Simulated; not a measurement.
# Pd8Ce4Si12, PBE: a self-consistent calculation at fixed positions

Program: an electronic-structure code (development build), plane waves with its own PAW datasets. The cell is a slab in vacuum. It was generated, and needn't be a real material.

## Input

Lengths are in Å, energies in eV and positions fractional. Keys for the starting density, mixing and convergence are left out.

```yaml
crystal:
  lattice:
    - [4.285519, 0.0, 0.0]
    - [0.055976, 5.506526, 0.0]
    - [0.0, 0.0, 34.81939852]
  atoms:
    - { symbol: Pd, position: [0.963846, 0.216211, 0.26817926] }
    - { symbol: Pd, position: [0.014458, 0.716484, 0.41360404] }
    - { symbol: Pd, position: [0.007061, 0.268999, 0.53184465] }
    - { symbol: Pd, position: [0.971667, 0.787102, 0.67279722] }
    - { symbol: Pd, position: [0.945058, 0.174408, 0.3531761] }
    - { symbol: Pd, position: [0.945362, 0.681342, 0.48297023] }
    - { symbol: Pd, position: [0.974835, 0.321584, 0.62693845] }
    - { symbol: Pd, position: [0.875135, 0.843212, 0.75588321] }
    - { symbol: Ce, position: [0.037553, 0.709669, 0.30399411] }
    - { symbol: Ce, position: [0.002028, 0.241075, 0.44386663] }
    - { symbol: Ce, position: [0.973166, 0.720231, 0.58224281] }
    - { symbol: Ce, position: [0.993799, 0.232451, 0.70387381] }
    - { symbol: Si, position: [0.515384, 0.239234, 0.30177656] }
    - { symbol: Si, position: [0.467327, 0.724484, 0.44242332] }
    - { symbol: Si, position: [0.424507, 0.323169, 0.58383813] }
    - { symbol: Si, position: [0.504967, 0.796746, 0.72195712] }
    - { symbol: Si, position: [0.516765, 0.496121, 0.24682929] }
    - { symbol: Si, position: [0.511242, 0.954484, 0.37975839] }
    - { symbol: Si, position: [0.555488, 0.497259, 0.52014795] }
    - { symbol: Si, position: [0.454232, 0.97552, 0.63761432] }
    - { symbol: Si, position: [0.570759, 0.966545, 0.2441168] }
    - { symbol: Si, position: [0.49996, 0.581145, 0.37903541] }
    - { symbol: Si, position: [0.50134, 0.041771, 0.50772827] }
    - { symbol: Si, position: [0.512484, 0.493278, 0.63802176] }
kpoints:
  mp_grid: { grid: [4, 3, 1], shift: [0.5, 0.0, 0.0] }
magnetization:
  spin_polarized: false
scf:
  occupations: { method: gaussian, width: 0.0172 }
  lower_state_search: "off"
hamiltonian:
  pseudopotentials: { kind: paw }
  xc: pbe
efield:
  axis: 3
  dipole_correction: true
basis:
  ecutwfc: 420
```

## Result

- Free energy: -89717.1889 eV per cell, -3738.2162 eV per atom (its zero depends on the PAW datasets)
- Energy extrapolated to zero smearing: -89717.1849 eV per cell
- Valence electrons: 240
- k-points at the start of the run: 6
- Spin: not polarised

Electrons near each atom are the smooth valence density's integral over a sphere (radii in Å: Pd 1.40, Ce 1.40, Si 1.40). The spheres may overlap, only waves up to 11 Å⁻¹ are summed, and the values aren't ionic charges.

| Atom | Electrons |
|---|---|
| Pd 1 | 17.58 |
| Pd 2 | 17.79 |
| Pd 3 | 17.51 |
| Pd 4 | 17.40 |
| Pd 5 | 17.29 |
| Pd 6 | 17.60 |
| Pd 7 | 17.74 |
| Pd 8 | 17.45 |
| Ce 9 | 9.28 |
| Ce 10 | 9.34 |
| Ce 11 | 9.39 |
| Ce 12 | 9.38 |
| Si 13 | 3.57 |
| Si 14 | 3.83 |
| Si 15 | 3.72 |
| Si 16 | 3.80 |
| Si 17 | 3.21 |
| Si 18 | 3.64 |
| Si 19 | 3.59 |
| Si 20 | 3.21 |
| Si 21 | 3.22 |
| Si 22 | 3.66 |
| Si 23 | 3.15 |
| Si 24 | 3.84 |

Long-wave Fourier components of the smooth valence density, as its integral over the cell times exp(-iG·r), in electrons:

| h k l | d, Å | Re | Im |
|---|---|---|---|
| 0 0 1 | 34.819 | -140 | 2.94 |
| 0 0 2 | 17.410 | -15.1 | -0.45 |
| 0 0 3 | 11.607 | 39.1 | -3.65 |
| 0 0 4 | 8.705 | 17.2 | 7.99 |
| 0 0 5 | 6.964 | -20.9 | -14.4 |
| 0 0 6 | 5.803 | -8.72 | 12.5 |
| 0 1 0 | 5.506 | 1.28 | 1.00 |
| 0 1 1 | 5.439 | -10.1 | 2.65 |
| 0 1 -1 | 5.439 | 34.9 | -1.12 |
| 0 1 2 | 5.250 | -34.6 | 11.3 |
| 0 1 -2 | 5.250 | -18.1 | -7.65 |
| 0 1 3 | 4.975 | 56.9 | -24.1 |
| 0 1 -3 | 4.975 | -32.9 | 4.91 |
| 0 0 7 | 4.974 | -2.65 | 6.64 |

This state isn't known to be the ground state.
